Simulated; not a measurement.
# Cs2Br2F8, r2SCAN with spin-orbit coupling: a self-consistent calculation at fixed positions

Program: an electronic-structure code (development build), plane waves with its own PAW datasets. The cell is strained, with displaced atoms. It was generated, and needn't be a real material.

## Input

Lengths are in Å, energies in eV and positions fractional. Keys for the starting density, mixing and convergence are left out.

```yaml
crystal:
  lattice:
    - [0.100992, 6.880269, 0.018737]
    - [5.731897, 0.081929, -0.04411]
    - [2.965529, 3.464185, -6.06128]
  atoms:
    - { symbol: Cs, position: [0.215727, 0.222989, 0.563971] }
    - { symbol: Cs, position: [0.784279, 0.777924, 0.431862] }
    - { symbol: Br, position: [0.494037, 0.001439, 0.001632] }
    - { symbol: Br, position: [0.008248, 0.508743, 0.990774] }
    - { symbol: F, position: [0.344602, 0.834645, 0.319412] }
    - { symbol: F, position: [0.658535, 0.155153, 0.683387] }
    - { symbol: F, position: [0.294868, 0.609777, 0.784645] }
    - { symbol: F, position: [0.915305, 0.612063, 0.777849] }
    - { symbol: F, position: [0.699766, 0.389338, 0.225326] }
    - { symbol: F, position: [0.075809, 0.385849, 0.232339] }
    - { symbol: F, position: [0.779032, 0.000803, 0.002784] }
    - { symbol: F, position: [0.228387, 0.000244, 0.995347] }
kpoints:
  mp_grid: { grid: [3, 4, 3], shift: [0.5, 0.0, 0.5] }
magnetization:
  noncollinear: true
  spin_orbit: true
scf:
  occupations: { method: fermi_dirac, width: 0.0207 }
hamiltonian:
  pseudopotentials: { kind: paw_fr }
  xc: r2scan
basis:
  ecutwfc: 500
```

## Result

- Free energy: -23400.3092 eV per cell, -1950.0258 eV per atom (its zero depends on the PAW datasets)
- Energy extrapolated to zero smearing: -23400.3092 eV per cell
- Valence electrons: 88
- k-points at the start of the run: 19
- Spin: spinor wavefunctions, with every site's spin moment under 0.01 μB

Electrons near each atom are the smooth valence density's integral over a sphere (radii in Å: Cs 1.40, Br 1.40, F 0.96). The spheres may overlap, only waves up to 11 Å⁻¹ are summed, and the values aren't ionic charges.

| Atom | Electrons |
|---|---|
| Cs 1 | 6.68 |
| Cs 2 | 6.68 |
| Br 3 | 6.56 |
| Br 4 | 6.83 |
| F 5 | 6.68 |
| F 6 | 6.68 |
| F 7 | 6.75 |
| F 8 | 6.70 |
| F 9 | 6.69 |
| F 10 | 6.69 |
| F 11 | 6.68 |
| F 12 | 6.71 |

Long-wave Fourier components of the smooth valence density, as the integral over the cell of the density times exp(-iG·r), in electrons:

| h k l | d, Å | Re | Im |
|---|---|---|---|
| 0 0 1 | 6.048 | 10.7 | -0.02 |
| 1 0 0 | 5.994 | 5.30 | -0.06 |
| 1 0 1 | 5.964 | 5.00 | -0.08 |
| 0 1 1 | 5.210 | 3.16 | 0.74 |
| 0 1 0 | 5.146 | 2.11 | 0.23 |
| 1 1 1 | 4.466 | -17.5 | 0.06 |
| 1 -1 0 | 4.341 | -17.8 | 0.17 |
| 1 1 2 | 3.608 | -7.81 | 0.01 |
| 1 1 0 | 3.578 | -9.03 | 0.13 |
| 1 -1 -1 | 3.553 | -9.15 | -0.28 |
| 1 -1 1 | 3.500 | -7.68 | -0.55 |
| 1 0 -1 | 3.487 | 3.97 | -0.61 |
| 1 0 2 | 3.470 | 5.35 | -0.22 |
| 2 0 1 | 3.439 | -2.32 | 0.07 |

This state isn't known to be the ground state.
